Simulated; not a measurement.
# Pr2Ga6Ge3, PBE: a self-consistent calculation at fixed positions

Program: an electronic-structure code (development build), plane waves with its own PAW datasets. The cell is a known structure type with other elements put in, at an estimated volume. It was generated, and needn't be a real material.

## Input

Lengths are in Å, energies in eV and positions fractional. Keys for the starting density, mixing and convergence are left out.

```yaml
crystal:
  lattice:
    - [3.937037, 6.819148, 0.0]
    - [-3.937037, 6.819148, 0.0]
    - [0.0, 0.0, 4.178167]
  atoms:
    - { symbol: Pr, position: [0.3333, 0.3334, 0.0] }
    - { symbol: Pr, position: [0.6667, 0.6666, 0.0] }
    - { symbol: Ga, position: [0.7128, 0.2872, 0.5] }
    - { symbol: Ga, position: [0.2872, 0.0, 0.5] }
    - { symbol: Ga, position: [0.0, 0.7128, 0.5] }
    - { symbol: Ge, position: [0.3871, 0.6129, 0.5] }
    - { symbol: Ge, position: [0.6129, 0.0, 0.5] }
    - { symbol: Ge, position: [0.0, 0.3871, 0.5] }
    - { symbol: Ga, position: [0.1916, 0.8084, 0.0] }
    - { symbol: Ga, position: [0.8084, 0.0, 0.0] }
    - { symbol: Ga, position: [0.0, 0.1916, 0.0] }
kpoints:
  mp_grid: { grid: [3, 3, 4], shift: [0.0, 0.0, 0.0] }
magnetization:
  spin_polarized: false
scf:
  occupations: { method: methfessel_paxton, width: 0.2556 }
  lower_state_search: "off"
hamiltonian:
  pseudopotentials: { kind: paw }
  xc: pbe
basis:
  ecutwfc: 420
```

## Result

- Free energy: -49453.6255 eV per cell, -4495.7841 eV per atom (its zero depends on the PAW datasets)
- Energy extrapolated to zero smearing: -49453.6007 eV per cell
- Valence electrons: 146
- k-points at the start of the run: 12
- Spin: not polarised

Electrons near each atom are the smooth valence density's integral over a sphere (radii in Å: Pr 1.40, Ga 1.40, Ge 1.40). The spheres may overlap, only waves up to 11 Å⁻¹ are summed, and the values aren't ionic charges.

| Atom | Electrons |
|---|---|
| Pr 1 | 10.42 |
| Pr 2 | 10.42 |
| Ga 3 | 11.98 |
| Ga 4 | 11.98 |
| Ga 5 | 11.98 |
| Ge 6 | 13.08 |
| Ge 7 | 13.08 |
| Ge 8 | 13.08 |
| Ga 9 | 12.12 |
| Ga 10 | 12.12 |
| Ga 11 | 12.12 |

Long-wave Fourier components of the smooth valence density, as its integral over the cell times exp(-iG·r), in electrons:

| h k l | d, Å | Re | Im |
|---|---|---|---|
| 0 1 0 | 6.819 | 9.47 | 0.00 |
| 1 1 0 | 6.819 | 9.48 | 0.00 |
| 1 0 0 | 6.819 | 9.48 | 0.00 |
| 0 0 1 | 4.178 | -17.9 | 0.00 |
| 1 2 0 | 3.937 | -14.0 | 12.9 |
| 1 -1 0 | 3.937 | -14.0 | 12.9 |
| 2 1 0 | 3.937 | -14.0 | -12.9 |
| 0 1 1 | 3.563 | 10.3 | 0.00 |
| 0 1 -1 | 3.563 | 10.3 | 0.00 |
| 1 0 1 | 3.563 | 10.3 | 0.00 |
| 1 0 -1 | 3.563 | 10.3 | 0.00 |
| 1 1 1 | 3.563 | 10.3 | 0.00 |
| 1 1 -1 | 3.563 | 10.3 | 0.00 |
| 0 2 0 | 3.410 | -5.28 | 0.00 |

This state isn't known to be the ground state.
